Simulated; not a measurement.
# H8Cl2N4Zn, a composed functional: a self-consistent calculation at fixed positions

Program: an electronic-structure code (development build), plane waves with its own PAW datasets. The cell is strained, with displaced atoms. It was generated, and needn't be a real material.

## Input

Lengths are in Å, energies in eV and positions fractional. Keys for the starting density, mixing and convergence are left out.

```yaml
crystal:
  lattice:
    - [4.51642, 3.96385, 0.005808]
    - [4.543768, -3.994892, -0.030588]
    - [1.125382, -0.022105, -3.997697]
  atoms:
    - { symbol: H, position: [0.324986, 0.010035, 0.436064] }
    - { symbol: H, position: [0.011297, 0.679574, 0.520301] }
    - { symbol: H, position: [0.669495, 0.991052, 0.545414] }
    - { symbol: H, position: [0.01534, 0.316245, 0.48007] }
    - { symbol: Cl, position: [0.27593, 0.305055, 0.992536] }
    - { symbol: Cl, position: [0.720094, 0.717235, 0.9768] }
    - { symbol: "N", position: [0.240603, 0.851337, 0.624671] }
    - { symbol: "N", position: [0.136732, 0.758846, 0.389093] }
    - { symbol: "N", position: [0.740291, 0.137564, 0.365246] }
    - { symbol: "N", position: [0.856603, 0.236759, 0.620909] }
    - { symbol: H, position: [0.395779, 0.749692, 0.695615] }
    - { symbol: H, position: [0.257299, 0.643531, 0.304876] }
    - { symbol: H, position: [0.613506, 0.26665, 0.331299] }
    - { symbol: H, position: [0.765329, 0.373421, 0.65501] }
    - { symbol: Zn, position: [0.002164, 0.993456, 0.003144] }
kpoints:
  mp_grid: { grid: [3, 3, 5], shift: [0.0, 0.0, 0.0] }
magnetization:
  spin_polarized: false
scf:
  occupations: { method: fermi_dirac, width: 0.1429 }
  lower_state_search: "off"
hamiltonian:
  pseudopotentials: { kind: paw }
  xc: { exchange: r2scan, correlation: pbe }
basis:
  ecutwfc: 500
```

## Result

- Free energy: -7164.9426 eV per cell, -477.6628 eV per atom (its zero depends on the PAW datasets)
- Energy extrapolated to zero smearing: -7164.9426 eV per cell
- Valence electrons: 54
- k-points at the start of the run: 23
- Spin: not polarised

Electrons near each atom are the smooth valence density's integral over a sphere (radii in Å: H 0.66, Cl 1.28, N 1.02, Zn 1.40). The spheres may overlap, only waves up to 11 Å⁻¹ are summed, and the values aren't ionic charges.

| Atom | Electrons |
|---|---|
| H 1 | 0.70 |
| H 2 | 1.10 |
| H 3 | 0.83 |
| H 4 | 0.80 |
| Cl 5 | 6.24 |
| Cl 6 | 6.27 |
| N 7 | 5.23 |
| N 8 | 5.54 |
| N 9 | 5.21 |
| N 10 | 5.28 |
| H 11 | 0.82 |
| H 12 | 0.99 |
| H 13 | 0.94 |
| H 14 | 1.10 |
| Zn 15 | 11.29 |

Long-wave Fourier components of the smooth valence density, as its integral over the cell times exp(-iG·r), in electrons:

| h k l | d, Å | Re | Im |
|---|---|---|---|
| 0 1 0 | 5.889 | 13.5 | 0.86 |
| 1 0 0 | 5.865 | 14.0 | -0.14 |
| 1 1 0 | 4.357 | 14.4 | 1.49 |
| 0 0 1 | 3.994 | 4.15 | 0.67 |
| 1 -1 0 | 3.979 | 4.05 | 0.13 |
| 0 1 1 | 3.646 | 2.82 | -0.28 |
| 1 0 1 | 3.613 | 4.15 | 0.00 |
| 1 1 1 | 3.452 | 0.97 | -0.35 |
| 1 0 -1 | 3.059 | 3.31 | -0.10 |
| 0 1 -1 | 3.046 | 3.09 | 0.73 |
| 0 2 0 | 2.944 | -6.48 | 1.31 |
| 2 0 0 | 2.932 | -6.35 | -1.31 |
| 1 -1 -1 | 2.832 | 23.2 | -0.06 |
| 1 -1 1 | 2.806 | 22.2 | 0.98 |

This state isn't known to be the ground state.
